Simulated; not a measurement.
# Hg4O4, PBE: a self-consistent calculation at fixed positions

Program: an electronic-structure code (development build), plane waves with its own PAW datasets. The cell is strained, with displaced atoms. It was generated, and needn't be a real material.

## Input

Lengths are in Å, energies in eV and positions fractional. Keys for the starting density, mixing and convergence are left out.

```yaml
crystal:
  lattice:
    - [6.623738, 0.049589, 0.060396]
    - [0.0414, 5.436732, 0.017945]
    - [0.032165, 0.011448, 3.587064]
  atoms:
    - { symbol: Hg, position: [0.108906, 0.249091, 0.253173] }
    - { symbol: Hg, position: [0.39284, 0.737864, 0.732207] }
    - { symbol: Hg, position: [0.604258, 0.259114, 0.245998] }
    - { symbol: Hg, position: [0.88608, 0.759962, 0.767611] }
    - { symbol: O, position: [0.342788, 0.226856, 0.592947] }
    - { symbol: O, position: [0.143173, 0.729085, 0.090692] }
    - { symbol: O, position: [0.83872, 0.255574, 0.931695] }
    - { symbol: O, position: [0.639641, 0.756245, 0.40048] }
kpoints:
  mp_grid: { grid: [3, 4, 5], shift: [0.5, 0.5, 0.0] }
magnetization:
  spin_polarized: false
scf:
  occupations: { method: fermi_dirac, width: 0.0238 }
  lower_state_search: "off"
hamiltonian:
  pseudopotentials: { kind: paw }
  xc: pbe
basis:
  ecutwfc: 420
```

## Result

- Free energy: -57515.5792 eV per cell, -7189.4474 eV per atom (its zero depends on the PAW datasets)
- Energy extrapolated to zero smearing: -57515.5792 eV per cell
- Valence electrons: 104
- k-points at the start of the run: 30
- Spin: not polarised

Electrons near each atom are the smooth valence density's integral over a sphere (radii in Å: Hg 1.40, O 0.95). The spheres may overlap, only waves up to 11 Å⁻¹ are summed, and the values aren't ionic charges.

| Atom | Electrons |
|---|---|
| Hg 1 | 18.65 |
| Hg 2 | 18.68 |
| Hg 3 | 18.79 |
| Hg 4 | 18.58 |
| O 5 | 5.58 |
| O 6 | 5.55 |
| O 7 | 5.62 |
| O 8 | 5.57 |

Long-wave Fourier components of the smooth valence density, as its integral over the cell times exp(-iG·r), in electrons:

| h k l | d, Å | Re | Im |
|---|---|---|---|
| 1 0 0 | 6.622 | -1.03 | 0.17 |
| 0 1 0 | 5.436 | -1.01 | -0.04 |
| 1 1 0 | 4.233 | 0.63 | 0.49 |
| 1 -1 0 | 4.171 | 2.06 | 0.85 |
| 0 0 1 | 3.587 | 0.57 | -0.93 |
| 2 0 0 | 3.311 | 5.14 | -0.39 |
| 1 0 1 | 3.178 | 10.7 | 2.74 |
| 1 0 -1 | 3.130 | 10.8 | 3.35 |
| 0 1 1 | 3.002 | -41.5 | 0.62 |
| 0 1 -1 | 2.985 | 39.0 | -1.29 |
| 2 1 0 | 2.847 | -30.8 | 1.90 |
| 2 -1 0 | 2.809 | 29.7 | 0.61 |
| 1 1 1 | 2.759 | 9.18 | 3.64 |
| 1 -1 1 | 2.728 | -10.7 | -1.14 |

This state isn't known to be the ground state.
